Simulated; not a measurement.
# S, PBE: a self-consistent calculation at fixed positions

Program: an electronic-structure code (development build), plane waves with its own PAW datasets. The system is an isolated atom, molecule or cluster in a periodic box.

## Input

Lengths are in Å, energies in eV and positions fractional. Keys for the starting density, mixing and convergence are left out.

```yaml
crystal:
  lattice:
    - [5.947346, 0.0, 0.0]
    - [0.0, 9.615289, 0.0]
    - [0.0, 0.0, 8.086997]
  atoms:
    - { symbol: S, position: [0.023597, 0.272638, 0.08407] }
kpoints:
  mp_grid: { grid: [1, 1, 1], shift: [0.0, 0.0, 0.0] }
magnetization:
  spin_polarized: false
scf:
  occupations: { method: fermi_dirac }
  lower_state_search: "off"
hamiltonian:
  pseudopotentials: { kind: paw }
  xc: pbe
basis:
  ecutwfc: 420
```

## Result

- Free energy: -898.3162 eV per cell, -898.3162 eV per atom (its zero depends on the PAW datasets)
- Energy extrapolated to zero smearing: -898.1253 eV per cell
- Valence electrons: 6
- k-points at the start of the run: 1
- Spin: not polarised

Electrons near each atom are the smooth valence density's integral over a sphere (radii in Å: S 1.32). The spheres may overlap, only waves up to 11 Å⁻¹ are summed, and the values aren't ionic charges.

| Atom | Electrons |
|---|---|
| S 1 | 4.70 |

Long-wave Fourier components of the smooth valence density, as its integral over the cell times exp(-iG·r), in electrons:

| h k l | d, Å | Re | Im |
|---|---|---|---|
| 0 1 0 | 9.615 | -0.78 | -5.42 |
| 0 0 1 | 8.087 | 4.56 | -2.66 |
| 0 1 1 | 6.189 | -3.00 | -3.79 |
| 0 1 -1 | 6.189 | 1.82 | -4.48 |
| 1 0 0 | 5.947 | 4.72 | -0.70 |
| 1 1 0 | 5.058 | -1.25 | -4.19 |
| 1 -1 0 | 5.058 | 0.03 | 4.37 |
| 0 2 0 | 4.808 | -4.04 | 1.18 |
| 1 0 1 | 4.791 | 3.29 | -2.64 |
| 1 0 -1 | 4.791 | 3.92 | 1.56 |
| 1 1 1 | 4.288 | -2.82 | -2.64 |
| 1 1 -1 | 4.288 | 0.91 | -3.76 |
| 1 -1 1 | 4.288 | 1.97 | 3.33 |
| 1 -1 -1 | 4.288 | -1.93 | 3.35 |

This state isn't known to be the ground state.
